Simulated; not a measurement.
# Mn4Si4, r2SCAN: a self-consistent calculation at fixed positions

Program: an electronic-structure code (development build), plane waves with its own PAW datasets. The cell is a slab in vacuum. It was generated, and needn't be a real material.

## Input

Lengths are in Å, energies in eV and positions fractional. Keys for the starting density, mixing and convergence are left out.

```yaml
crystal:
  lattice:
    - [4.455705, 0.0, 0.0]
    - [0.116282, 4.623546, 0.0]
    - [0.0, 0.0, 20.10755152]
  atoms:
    - { symbol: Mn, position: [0.142677, 0.178298, 0.53323456] }
    - { symbol: Mn, position: [0.672713, 0.358037, 0.46554779] }
    - { symbol: Mn, position: [0.906217, 0.633974, 0.57596705] }
    - { symbol: Mn, position: [0.387139, 0.894881, 0.42272676] }
    - { symbol: Si, position: [0.858655, 0.883968, 0.46329294] }
    - { symbol: Si, position: [0.32711, 0.662895, 0.540968] }
    - { symbol: Si, position: [0.150556, 0.348408, 0.42413077] }
    - { symbol: Si, position: [0.678651, 0.18812, 0.57727325] }
kpoints:
  mp_grid: { grid: [4, 4, 1], shift: [0.5, 0.0, 0.0] }
magnetization:
  spin_polarized: false
scf:
  occupations: { method: fermi_dirac }
  lower_state_search: "off"
hamiltonian:
  pseudopotentials: { kind: paw }
  xc: r2scan
efield:
  axis: 3
  dipole_correction: true
  amplitude: -0.187
basis:
  ecutwfc: 500
```

## Result

- Free energy: -18165.2697 eV per cell, -2270.6587 eV per atom (its zero depends on the PAW datasets)
- Energy extrapolated to zero smearing: -18165.0451 eV per cell
- Valence electrons: 76
- k-points at the start of the run: 8
- Spin: not polarised

Electrons near each atom are the smooth valence density's integral over a sphere (radii in Å: Mn 1.40, Si 1.40). The spheres may overlap, only waves up to 11 Å⁻¹ are summed, and the values aren't ionic charges.

| Atom | Electrons |
|---|---|
| Mn 1 | 15.14 |
| Mn 2 | 15.00 |
| Mn 3 | 14.93 |
| Mn 4 | 14.67 |
| Si 5 | 3.80 |
| Si 6 | 3.91 |
| Si 7 | 3.63 |
| Si 8 | 3.58 |

Long-wave Fourier components of the smooth valence density, as its integral over the cell times exp(-iG·r), in electrons:

| h k l | d, Å | Re | Im |
|---|---|---|---|
| 0 0 1 | 20.108 | -69.8 | -0.05 |
| 0 0 2 | 10.054 | 53.3 | 0.09 |
| 0 0 3 | 6.702 | -31.2 | -0.09 |
| 0 0 4 | 5.027 | 9.44 | 0.02 |
| 0 1 0 | 4.623 | -0.85 | -4.84 |
| 0 1 1 | 4.506 | 0.43 | 0.54 |
| 0 1 -1 | 4.506 | 1.44 | 11.1 |
| 1 0 0 | 4.454 | 3.69 | 0.06 |
| 1 0 1 | 4.349 | -6.82 | 10.2 |
| 1 0 -1 | 4.349 | -0.20 | -10.5 |
| 0 1 2 | 4.201 | -0.29 | 0.33 |
| 0 1 -2 | 4.201 | -2.03 | -17.4 |
| 1 0 2 | 4.072 | 7.78 | -18.1 |
| 1 0 -2 | 4.072 | -1.76 | 19.0 |

This state isn't known to be the ground state.
